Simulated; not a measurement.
# V4O6, LDA: a self-consistent calculation at fixed positions

Program: an electronic-structure code (development build), plane waves with its own PAW datasets. The cell is strained, with displaced atoms. It was generated, and needn't be a real material.

## Input

Lengths are in Å, energies in eV and positions fractional. Keys for the starting density, mixing and convergence are left out.

```yaml
crystal:
  lattice:
    - [5.28254036, -0.01316192, 0.02136412]
    - [3.10778742, 4.30640871, -0.04022681]
    - [3.13048011, 1.54457348, 3.99813302]
  atoms:
    - { symbol: V, position: [0.09740605, 0.10235499, 0.0968443], spin: 2.0 }
    - { symbol: V, position: [0.40165805, 0.40573604, 0.3966391], spin: -2.0 }
    - { symbol: V, position: [0.90302716, 0.89322706, 0.90042482], spin: 2.0 }
    - { symbol: V, position: [0.59785299, 0.59218622, 0.6107819], spin: -2.0 }
    - { symbol: O, position: [0.7025093, 0.80180375, 0.24670496], spin: 0.0 }
    - { symbol: O, position: [0.25396216, 0.69423854, 0.79926479], spin: 0.0 }
    - { symbol: O, position: [0.79687484, 0.24856478, 0.70407444], spin: 0.0 }
    - { symbol: O, position: [0.29973662, 0.2009843, 0.75414941], spin: 0.0 }
    - { symbol: O, position: [0.74510714, 0.30590115, 0.2046865], spin: 0.0 }
    - { symbol: O, position: [0.20267618, 0.73891667, 0.30400103], spin: 0.0 }
kpoints:
  mp_grid: { grid: [5, 5, 5], shift: [0.0, 0.5, 0.0] }
magnetization:
  spin_polarized: true
  magnetic_field: -6.38
scf:
  occupations: { method: fermi_dirac, width: 0.0238 }
hamiltonian:
  pseudopotentials: { kind: paw }
  xc: lda
basis:
  ecutwfc: 420
```

## Result

- Free energy: -14741.2437 eV per cell, -1474.1244 eV per atom (its zero depends on the PAW datasets)
- Energy extrapolated to zero smearing: -14741.2382 eV per cell
- Valence electrons: 88
- k-points at the start of the run: 63
- Spin: collinear, with every site's spin moment under 0.01 μB

Electrons near each atom are the smooth valence density's integral over a sphere (radii in Å: V 1.40, O 0.95). The spheres may overlap, only waves up to 11 Å⁻¹ are summed, and the values aren't ionic charges.

| Atom | Electrons |
|---|---|
| V 1 | 18.14 |
| V 2 | 18.78 |
| V 3 | 18.37 |
| V 4 | 18.40 |
| O 5 | 6.63 |
| O 6 | 6.91 |
| O 7 | 6.68 |
| O 8 | 6.71 |
| O 9 | 6.88 |
| O 10 | 6.71 |

Long-wave Fourier components of the smooth valence density, as its integral over the cell times exp(-iG·r), in electrons:

| h k l | d, Å | Re | Im |
|---|---|---|---|
| 1 1 1 | 4.505 | -0.46 | -0.22 |
| 0 1 0 | 4.039 | -1.46 | 0.07 |
| 0 0 1 | 4.004 | 0.75 | 0.53 |
| 1 0 0 | 3.959 | -0.32 | -0.02 |
| 1 0 1 | 3.593 | 20.4 | 0.00 |
| 1 1 0 | 3.555 | 21.2 | 0.68 |
| 0 1 1 | 3.531 | 20.3 | 0.18 |
| 1 2 1 | 2.638 | -31.6 | 0.41 |
| 1 1 2 | 2.634 | -32.3 | 0.22 |
| 2 1 1 | 2.617 | -31.4 | -0.06 |
| 0 1 -1 | 2.446 | 20.6 | 0.15 |
| 1 -1 0 | 2.417 | 20.4 | -0.02 |
| 1 0 -1 | 2.391 | 20.1 | 0.30 |
| 2 1 2 | 2.281 | -0.22 | -0.85 |

This state isn't known to be the ground state.
